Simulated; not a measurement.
# BaMg2Li2Ru2, a composed functional: a self-consistent calculation at fixed positions

Program: an electronic-structure code (development build), plane waves with its own PAW datasets. The cell is a known structure type with other elements put in, then strained and with its atoms displaced. It was generated, and needn't be a real material.

## Input

Lengths are in Å, energies in eV and positions fractional. Keys for the starting density, mixing and convergence are left out.

```yaml
crystal:
  lattice:
    - [2.316555, 4.010967, 0.001845]
    - [-2.3168, 4.011108, 0.000986]
    - [-2.315089, 1.34018, 8.789306]
  atoms:
    - { symbol: Ba, position: [0.004291, 0.978992, 0.994698] }
    - { symbol: Mg, position: [0.879654, 0.279534, 0.577525] }
    - { symbol: Mg, position: [0.070979, 0.757411, 0.396538] }
    - { symbol: Li, position: [0.440428, 0.116422, 0.30944] }
    - { symbol: Li, position: [0.610902, 0.777746, 0.662387] }
    - { symbol: Ru, position: [0.767931, 0.43684, 0.267082] }
    - { symbol: Ru, position: [0.300778, 0.544134, 0.719578] }
kpoints:
  mp_grid: { grid: [5, 5, 2], shift: [0.0, 0.5, 0.5] }
magnetization:
  spin_polarized: false
scf:
  occupations: { method: gaussian, width: 0.0595 }
  lower_state_search: "off"
hamiltonian:
  pseudopotentials: { kind: paw }
  xc: { exchange: { slater: 0.45, rpbe: 0.55 }, correlation: lda }
basis:
  ecutwfc: 420
```

## Result

- Free energy: -21876.2474 eV per cell, -3125.1782 eV per atom (its zero depends on the PAW datasets)
- Energy extrapolated to zero smearing: -21876.2417 eV per cell
- Valence electrons: 68
- k-points at the start of the run: 25
- Spin: not polarised

Electrons near each atom are the smooth valence density's integral over a sphere (radii in Å: Ba 1.40, Mg 1.40, Li 1.40, Ru 1.40). The spheres may overlap, only waves up to 11 Å⁻¹ are summed, and the values aren't ionic charges.

| Atom | Electrons |
|---|---|
| Ba 1 | 7.36 |
| Mg 2 | 9.02 |
| Mg 3 | 9.03 |
| Li 4 | 2.82 |
| Li 5 | 3.12 |
| Ru 6 | 15.00 |
| Ru 7 | 14.98 |

Long-wave Fourier components of the smooth valence density, as its integral over the cell times exp(-iG·r), in electrons:

| h k l | d, Å | Re | Im |
|---|---|---|---|
| 0 0 1 | 8.789 | -14.3 | -1.43 |
| 0 0 2 | 4.395 | -14.3 | -1.00 |
| 1 0 0 | 3.967 | 12.1 | 3.01 |
| 0 1 1 | 3.967 | 6.12 | -1.73 |
| 1 1 0 | 3.965 | 19.7 | -1.42 |
| 0 1 0 | 3.838 | -16.3 | 0.12 |
| 1 1 1 | 3.838 | -13.4 | 4.30 |
| 1 0 -1 | 3.838 | -19.7 | 4.19 |
| 1 0 1 | 3.428 | 10.7 | -7.32 |
| 0 1 2 | 3.427 | 13.1 | 4.12 |
| 1 1 -1 | 3.425 | 8.16 | -2.72 |
| 1 1 2 | 3.194 | -6.78 | -0.67 |
| 0 1 -1 | 3.193 | 8.81 | 2.49 |
| 1 0 -2 | 3.192 | 9.52 | -2.90 |

This state isn't known to be the ground state.
